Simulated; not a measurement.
# FeF6Rb2K, a composed functional: a self-consistent calculation at fixed positions

Program: an electronic-structure code (development build), plane waves with its own PAW datasets. The cell is strained, with displaced atoms. It was generated, and needn't be a real material.

## Input

Lengths are in Å, energies in eV and positions fractional. Keys for the starting density, mixing and convergence are left out.

```yaml
crystal:
  lattice:
    - [-0.054525, 4.396264, 4.44673]
    - [4.496344, -0.114262, 4.506467]
    - [4.371802, 4.33146, 0.010279]
  atoms:
    - { symbol: Fe, position: [0.974984, 0.994844, 0.00088] }
    - { symbol: F, position: [0.761196, 0.227489, 0.240691] }
    - { symbol: F, position: [0.232632, 0.791316, 0.199236] }
    - { symbol: F, position: [0.219996, 0.781441, 0.825742] }
    - { symbol: F, position: [0.756614, 0.198178, 0.816098] }
    - { symbol: F, position: [0.208898, 0.198721, 0.811571] }
    - { symbol: F, position: [0.766918, 0.790894, 0.228682] }
    - { symbol: Rb, position: [0.222612, 0.264041, 0.259355] }
    - { symbol: Rb, position: [0.729387, 0.72955, 0.776047] }
    - { symbol: K, position: [0.445173, 0.508518, 0.538317] }
kpoints:
  mp_grid: { grid: [4, 4, 4], shift: [0.5, 0.0, 0.5] }
magnetization:
  spin_polarized: false
scf:
  occupations: { method: gaussian, width: 0.247 }
  lower_state_search: "off"
hamiltonian:
  pseudopotentials: { kind: paw }
  xc: { exchange: r2scan, correlation: pbe }
basis:
  ecutwfc: 500
```

## Result

- Free energy: -17450.8336 eV per cell, -1745.0834 eV per atom (its zero depends on the PAW datasets)
- Energy extrapolated to zero smearing: -17450.7056 eV per cell
- Valence electrons: 85
- k-points at the start of the run: 32
- Spin: not polarised

Electrons near each atom are the smooth valence density's integral over a sphere (radii in Å: Fe 1.40, F 0.96, Rb 1.40, K 1.40). The spheres may overlap, only waves up to 11 Å⁻¹ are summed, and the values aren't ionic charges.

| Atom | Electrons |
|---|---|
| Fe 1 | 16.72 |
| F 2 | 6.71 |
| F 3 | 6.74 |
| F 4 | 6.79 |
| F 5 | 6.78 |
| F 6 | 6.74 |
| F 7 | 6.76 |
| Rb 8 | 7.45 |
| Rb 9 | 7.45 |
| K 10 | 7.91 |

Long-wave Fourier components of the smooth valence density, as its integral over the cell times exp(-iG·r), in electrons:

| h k l | d, Å | Re | Im |
|---|---|---|---|
| 0 1 0 | 5.255 | 15.1 | 0.94 |
| 1 0 0 | 5.162 | 12.3 | 0.11 |
| 1 1 1 | 5.077 | 15.5 | 1.29 |
| 0 0 1 | 5.062 | 19.0 | 0.03 |
| 1 1 0 | 4.471 | 21.4 | 2.32 |
| 0 1 1 | 4.458 | 21.7 | 0.86 |
| 1 0 1 | 4.418 | 21.3 | -0.18 |
| 1 -1 0 | 3.203 | 15.1 | 4.23 |
| 1 2 1 | 3.181 | 16.7 | 5.67 |
| 0 1 -1 | 3.159 | 18.0 | 2.34 |
| 1 0 -1 | 3.133 | 14.9 | 3.10 |
| 2 1 1 | 3.126 | 13.8 | 5.20 |
| 1 1 2 | 3.077 | 17.4 | 2.83 |
| 0 2 1 | 2.731 | 7.24 | 3.57 |

This state isn't known to be the ground state.
